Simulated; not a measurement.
# Cu4Ge2O8, PBE +U: a self-consistent calculation at fixed positions

Program: an electronic-structure code (development build), plane waves with its own PAW datasets. The cell is a known structure type with other elements put in, at an estimated volume. It was generated, and needn't be a real material.

## Input

Lengths are in Å, energies in eV and positions fractional. Keys for the starting density, mixing and convergence are left out.

```yaml
crystal:
  lattice:
    - [0.0, 4.1000309, 4.1000309]
    - [4.1000309, 0.0, 4.1000309]
    - [4.1000309, 4.1000309, 0.0]
  atoms:
    - { symbol: Cu, position: [0.625, 0.625, 0.625] }
    - { symbol: Cu, position: [0.125, 0.625, 0.625] }
    - { symbol: Cu, position: [0.625, 0.625, 0.125] }
    - { symbol: Cu, position: [0.625, 0.125, 0.625] }
    - { symbol: Ge, position: [0.0, 0.0, 0.0] }
    - { symbol: Ge, position: [0.25, 0.25, 0.25] }
    - { symbol: O, position: [0.3686, 0.3686, 0.3686] }
    - { symbol: O, position: [0.3558, 0.8814, 0.8814] }
    - { symbol: O, position: [0.3686, 0.3686, 0.8942] }
    - { symbol: O, position: [0.8814, 0.3558, 0.8814] }
    - { symbol: O, position: [0.8942, 0.3686, 0.3686] }
    - { symbol: O, position: [0.8814, 0.8814, 0.8814] }
    - { symbol: O, position: [0.3686, 0.8942, 0.3686] }
    - { symbol: O, position: [0.8814, 0.8814, 0.3558] }
kpoints:
  mp_grid: { grid: [4, 4, 4], shift: [0.0, 0.0, 0.0] }
magnetization:
  spin_polarized: true
scf:
  occupations: { method: fermi_dirac }
hamiltonian:
  pseudopotentials: { kind: paw }
  xc: pbe
  hubbard:
    projectors: all-electron-ortho-atomic
    sites: [{ species: Cu, l: d, u_eff: 1.55 }]
basis:
  ecutwfc: 420
```

## Result

- Free energy: -39619.5981 eV per cell, -2829.9713 eV per atom (its zero depends on the PAW datasets)
- Energy extrapolated to zero smearing: -39619.4546 eV per cell
- Valence electrons: 152
- k-points at the start of the run: 8
- Spin: collinear
- Total spin moment of the cell: about -4.0 μB

Electrons near each atom are the smooth valence density's integral over a sphere (radii in Å: Cu 1.40, Ge 1.40, O 0.95). The spheres may overlap, only waves up to 11 Å⁻¹ are summed, and the values aren't ionic charges. The spin moments are the program's own, from other spheres that don't overlap.

| Atom | Electrons | Spin moment, μB |
|---|---|---|
| Cu 1 | 18.71 | -0.60 |
| Cu 2 | 18.71 | -0.60 |
| Cu 3 | 18.71 | -0.60 |
| Cu 4 | 18.71 | -0.60 |
| Ge 5 | 15.97 | 0.00 |
| Ge 6 | 15.97 | 0.00 |
| O 7 | 5.80 | -0.17 |
| O 8 | 5.80 | -0.17 |
| O 9 | 5.80 | -0.17 |
| O 10 | 5.80 | -0.17 |
| O 11 | 5.80 | -0.17 |
| O 12 | 5.80 | -0.17 |
| O 13 | 5.80 | -0.17 |
| O 14 | 5.80 | -0.17 |

Long-wave Fourier components of the smooth valence density, as the integral over the cell of the density times exp(-iG·r), in electrons:

| h k l | d, Å | Re | Im |
|---|---|---|---|
| 0 0 1 | 4.734 | -10.3 | 10.3 |
| 0 1 0 | 4.734 | -10.3 | 10.3 |
| 1 0 0 | 4.734 | -10.3 | 10.3 |
| 1 1 1 | 4.734 | -10.3 | -10.3 |
| 0 1 -1 | 2.899 | 18.8 | 0.00 |
| 1 0 -1 | 2.899 | 18.8 | 0.00 |
| 1 1 2 | 2.899 | 18.8 | 0.00 |
| 1 -1 0 | 2.899 | 18.8 | 0.00 |
| 1 2 1 | 2.899 | 18.8 | 0.00 |
| 2 1 1 | 2.899 | 18.8 | 0.00 |
| 0 1 2 | 2.472 | 27.6 | 27.6 |
| 0 2 1 | 2.472 | 27.6 | 27.6 |
| 1 0 2 | 2.472 | 27.6 | 27.6 |
| 1 1 -1 | 2.472 | 27.6 | -27.6 |

This state isn't known to be the ground state.
